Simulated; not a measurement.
# Cs2, PBE: a self-consistent calculation at fixed positions

Program: an electronic-structure code (development build), plane waves with its own PAW datasets. The system is an isolated atom, molecule or cluster in a periodic box.

## Input

Lengths are in Å, energies in eV and positions fractional. Keys for the starting density, mixing and convergence are left out.

```yaml
crystal:
  lattice:
    - [11.322855, 0.0, 0.0]
    - [0.0, 13.647705, 0.0]
    - [0.0, 0.0, 10.683403]
  atoms:
    - { symbol: Cs, position: [0.894326, 0.123095, 0.344103] }
    - { symbol: Cs, position: [0.055996, 0.765644, 0.500275] }
kpoints:
  mp_grid: { grid: [1, 1, 1], shift: [0.0, 0.0, 0.0] }
magnetization:
  spin_polarized: false
scf:
  occupations: { method: fermi_dirac }
  lower_state_search: "off"
hamiltonian:
  pseudopotentials: { kind: paw }
  xc: pbe
basis:
  ecutwfc: 420
```

## Result

- Free energy: -11340.6938 eV per cell, -5670.3469 eV per atom (its zero depends on the PAW datasets)
- Energy extrapolated to zero smearing: -11340.6745 eV per cell
- Valence electrons: 18
- k-points at the start of the run: 1
- Spin: not polarised

Electrons near each atom are the smooth valence density's integral over a sphere (radii in Å: Cs 1.40). The spheres may overlap, only waves up to 11 Å⁻¹ are summed, and the values aren't ionic charges.

| Atom | Electrons |
|---|---|
| Cs 1 | 6.65 |
| Cs 2 | 6.65 |

Long-wave Fourier components of the smooth valence density, as its integral over the cell times exp(-iG·r), in electrons:

| h k l | d, Å | Re | Im |
|---|---|---|---|
| 0 1 0 | 13.648 | 6.93 | 2.53 |
| 1 0 0 | 11.323 | 14.0 | 2.20 |
| 0 0 1 | 10.683 | -12.4 | -6.62 |
| 1 1 0 | 8.714 | 10.8 | 5.98 |
| 1 -1 0 | 8.714 | -0.65 | 0.13 |
| 0 1 1 | 8.412 | -8.04 | -8.95 |
| 0 1 -1 | 8.412 | 0.42 | -0.06 |
| 1 0 1 | 7.771 | -6.36 | -4.79 |
| 1 0 -1 | 7.771 | -13.7 | 4.75 |
| 0 2 0 | 6.824 | -6.35 | -5.34 |
| 1 1 1 | 6.753 | -7.40 | -11.4 |
| 1 1 -1 | 6.753 | -6.19 | -0.10 |
| 1 -1 1 | 6.753 | 6.63 | 2.02 |
| 1 -1 -1 | 6.753 | -4.47 | 3.63 |

This state isn't known to be the ground state.
